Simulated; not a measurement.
# P6Mn2, PBEsol with spin-orbit coupling: a self-consistent calculation at fixed positions

Program: an electronic-structure code (development build), plane waves with its own PAW datasets. The cell is a known structure type with other elements put in, at an estimated volume. It was generated, and needn't be a real material.

## Input

Lengths are in Å, energies in eV and positions fractional. Keys for the starting density, mixing and convergence are left out.

```yaml
crystal:
  lattice:
    - [3.455321, 1.994931, 3.281977]
    - [-3.455321, 1.994931, 3.281977]
    - [0.0, -3.989862, 3.281977]
  atoms:
    - { symbol: P, position: [0.7967, 0.255, 0.7967] }
    - { symbol: P, position: [0.7967, 0.7967, 0.255] }
    - { symbol: P, position: [0.255, 0.7967, 0.7967] }
    - { symbol: P, position: [0.2033, 0.745, 0.2033] }
    - { symbol: P, position: [0.745, 0.2033, 0.2033] }
    - { symbol: P, position: [0.2033, 0.2033, 0.745] }
    - { symbol: Mn, position: [0.2576, 0.2576, 0.2576], spin: 4.5, spin_axis: [0.0, -0.77229, 0.63527] }
    - { symbol: Mn, position: [0.7424, 0.7424, 0.7424], spin: 4.5, spin_axis: [0.0, -0.77229, 0.63527] }
kpoints:
  mp_grid: { grid: [4, 4, 4], shift: [0.0, 0.0, 0.0] }
magnetization:
  noncollinear: true
  spin_orbit: true
scf:
  occupations: { method: cold, width: 0.0153 }
hamiltonian:
  pseudopotentials: { kind: paw_fr }
  xc: pbesol
basis:
  ecutwfc: 420
```

## Result

- Free energy: -12176.7184 eV per cell, -1522.0898 eV per atom (its zero depends on the PAW datasets)
- Energy extrapolated to zero smearing: -12176.7184 eV per cell
- Valence electrons: 60
- k-points at the start of the run: 24
- Spin: spinor wavefunctions
- Total spin moment of the cell: about (0.0, -5.8, 4.8) μB

Electrons near each atom are the smooth valence density's integral over a sphere (radii in Å: P 1.39, Mn 1.40). The spheres may overlap, only waves up to 11 Å⁻¹ are summed, and the values aren't ionic charges. The spin moments are the program's own, under a smooth weight round each atom that overlaps its neighbours', so an atom can show some of a neighbour's spin and they needn't add up to the total.

| Atom | Electrons | Spin moment (x, y, z), μB |
|---|---|---|
| P 1 | 4.98 | 0.00, 0.01, -0.01 |
| P 2 | 4.98 | 0.00, 0.01, -0.01 |
| P 3 | 4.98 | 0.00, 0.01, -0.01 |
| P 4 | 4.98 | 0.00, 0.01, -0.01 |
| P 5 | 4.98 | 0.00, 0.01, -0.01 |
| P 6 | 4.98 | 0.00, 0.01, -0.01 |
| Mn 7 | 14.15 | 0.00, -2.66, 2.19 |
| Mn 8 | 14.15 | 0.00, -2.66, 2.19 |

Long-wave Fourier components of the smooth valence density, as its integral over the cell times exp(-iG·r), in electrons:

| h k l | d, Å | Re | Im |
|---|---|---|---|
| 0 0 1 | 5.114 | 2.53 | 0.00 |
| 0 1 0 | 5.114 | 2.53 | 0.00 |
| 1 0 0 | 5.114 | 2.53 | 0.00 |
| 1 1 0 | 3.802 | -17.6 | 0.00 |
| 0 1 1 | 3.802 | -17.6 | 0.00 |
| 1 0 1 | 3.802 | -17.6 | 0.00 |
| 0 1 -1 | 3.455 | 18.1 | 0.00 |
| 1 0 -1 | 3.455 | 18.1 | 0.00 |
| 1 -1 0 | 3.455 | 18.1 | 0.00 |
| 1 1 1 | 3.282 | 10.4 | 0.00 |
| 1 1 -1 | 2.863 | -2.90 | 0.00 |
| 1 -1 1 | 2.863 | -2.90 | 0.00 |
| 1 -1 -1 | 2.863 | -2.90 | 0.00 |
| 0 0 2 | 2.557 | -24.6 | 0.00 |

This state isn't known to be the ground state.
